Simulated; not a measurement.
# Tl3AsSe3, r2SCAN: a self-consistent calculation at fixed positions

Program: an electronic-structure code (development build), plane waves with its own PAW datasets. The cell is a known structure type with other elements put in, then strained and with its atoms displaced. It was generated, and needn't be a real material.

## Input

Lengths are in Å, energies in eV and positions fractional. Keys for the starting density, mixing and convergence are left out.

```yaml
crystal:
  lattice:
    - [6.114322, 0.006832, 0.004307]
    - [-1.665423, 5.903902, 0.041588]
    - [-1.67063, -2.185052, 5.45259]
  atoms:
    - { symbol: Tl, position: [0.993929, 0.001683, 0.611416] }
    - { symbol: Tl, position: [0.602882, 0.010447, 0.992091] }
    - { symbol: Tl, position: [0.995411, 0.600975, 0.994553] }
    - { symbol: As, position: [0.451687, 0.444596, 0.452577] }
    - { symbol: Se, position: [0.430308, 0.432137, 0.060876] }
    - { symbol: Se, position: [0.07008, 0.433993, 0.431744] }
    - { symbol: Se, position: [0.423207, 0.068085, 0.425476] }
kpoints:
  mp_grid: { grid: [4, 4, 4], shift: [0.0, 0.5, 0.0] }
magnetization:
  spin_polarized: false
scf:
  occupations: { method: fermi_dirac, width: 0.0384 }
  lower_state_search: "off"
hamiltonian:
  pseudopotentials: { kind: paw }
  xc: r2scan
basis:
  ecutwfc: 500
```

## Result

- Free energy: -55677.0385 eV per cell, -7953.8626 eV per atom (its zero depends on the PAW datasets)
- Energy extrapolated to zero smearing: -55677.0385 eV per cell
- Valence electrons: 102
- k-points at the start of the run: 32
- Spin: not polarised

Electrons near each atom are the smooth valence density's integral over a sphere (radii in Å: Tl 1.40, As 1.40, Se 1.40). The spheres may overlap, only waves up to 11 Å⁻¹ are summed, and the values aren't ionic charges.

| Atom | Electrons |
|---|---|
| Tl 1 | 11.19 |
| Tl 2 | 11.19 |
| Tl 3 | 11.19 |
| As 4 | 14.33 |
| Se 5 | 15.08 |
| Se 6 | 15.11 |
| Se 7 | 15.15 |

Long-wave Fourier components of the smooth valence density, as the integral over the cell of the density times exp(-iG·r), in electrons:

| h k l | d, Å | Re | Im |
|---|---|---|---|
| 0 1 0 | 5.499 | -12.7 | -16.3 |
| 0 0 1 | 5.469 | -11.9 | -13.6 |
| 1 0 0 | 5.466 | -12.4 | -15.3 |
| 1 -1 0 | 4.881 | 2.67 | -1.05 |
| 1 0 -1 | 4.876 | 3.05 | 0.34 |
| 0 1 -1 | 4.866 | 2.66 | -0.08 |
| 1 -1 -1 | 3.655 | -4.17 | -3.70 |
| 1 1 -1 | 3.641 | -3.19 | 2.61 |
| 1 -1 1 | 3.628 | -5.94 | 3.61 |
| 0 1 1 | 3.319 | -11.6 | 23.1 |
| 1 1 0 | 3.313 | -11.8 | 24.3 |
| 1 0 1 | 3.302 | -12.5 | 24.2 |
| 1 -2 0 | 2.928 | -15.6 | -2.46 |
| 0 2 -1 | 2.921 | -14.9 | 0.69 |

This state isn't known to be the ground state.
